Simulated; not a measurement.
# F6MgPd, r2SCAN with spin-orbit coupling: a self-consistent calculation at fixed positions

Program: an electronic-structure code (development build), plane waves with its own PAW datasets. The cell is strained, with displaced atoms. It was generated, and needn't be a real material.

## Input

Lengths are in Å, energies in eV and positions fractional. Keys for the starting density, mixing and convergence are left out.

```yaml
crystal:
  lattice:
    - [2.451726, 4.269907, 0.062665]
    - [-2.592368, 4.351107, 0.046648]
    - [0.061332, -2.816727, 4.348961]
  atoms:
    - { symbol: F, position: [0.242164, 0.696298, 0.812581] }
    - { symbol: F, position: [0.876698, 0.249827, 0.779595] }
    - { symbol: F, position: [0.669701, 0.907084, 0.751122] }
    - { symbol: F, position: [0.778952, 0.354868, 0.251825] }
    - { symbol: F, position: [0.077209, 0.741354, 0.214017] }
    - { symbol: F, position: [0.373494, 0.147674, 0.235226] }
    - { symbol: Mg, position: [0.447052, 0.519647, 0.479446] }
    - { symbol: Pd, position: [0.980812, 0.026809, 0.024832], spin: 1, spin_axis: [0.01184, -0.54358, 0.83927] }
kpoints:
  mp_grid: { grid: [5, 4, 4], shift: [0.5, 0.5, 0.0] }
magnetization:
  noncollinear: true
  spin_orbit: true
scf:
  occupations: { method: methfessel_paxton, width: 0.0903 }
hamiltonian:
  pseudopotentials: { kind: paw_fr }
  xc: r2scan
basis:
  ecutwfc: 500
```

## Result

- Free energy: -13761.5518 eV per cell, -1720.1940 eV per atom (its zero depends on the PAW datasets)
- Energy extrapolated to zero smearing: -13761.5518 eV per cell
- Valence electrons: 70
- k-points at the start of the run: 80
- Spin: spinor wavefunctions, with every site's spin moment under 0.01 μB

Electrons near each atom are the smooth valence density's integral over a sphere (radii in Å: F 0.96, Mg 1.40, Pd 1.40). The spheres may overlap, only waves up to 11 Å⁻¹ are summed, and the values aren't ionic charges.

| Atom | Electrons |
|---|---|
| F 1 | 6.87 |
| F 2 | 6.78 |
| F 3 | 6.89 |
| F 4 | 6.97 |
| F 5 | 6.80 |
| F 6 | 6.79 |
| Mg 7 | 9.75 |
| Pd 8 | 19.88 |

Long-wave Fourier components of the smooth valence density, as the integral over the cell of the density times exp(-iG·r), in electrons:

| h k l | d, Å | Re | Im |
|---|---|---|---|
| 0 0 1 | 4.384 | 11.5 | -3.65 |
| 0 1 0 | 4.194 | 8.40 | -1.97 |
| 1 0 0 | 4.103 | 10.1 | 1.34 |
| 1 1 -1 | 4.063 | 7.50 | -1.32 |
| 0 1 -1 | 3.654 | 25.9 | -3.54 |
| 1 1 0 | 3.647 | 25.1 | 3.58 |
| 1 0 -1 | 3.563 | 25.9 | 2.84 |
| 0 1 1 | 2.646 | 10.5 | 1.60 |
| 1 0 1 | 2.634 | 13.3 | 0.06 |
| 1 1 -2 | 2.582 | 11.6 | -3.63 |
| 1 2 -1 | 2.531 | 7.01 | 0.28 |
| 1 -1 0 | 2.521 | 1.28 | 4.11 |
| 2 1 -1 | 2.461 | 0.71 | 8.98 |
| 1 1 1 | 2.271 | 5.53 | -0.29 |

This state isn't known to be the ground state.
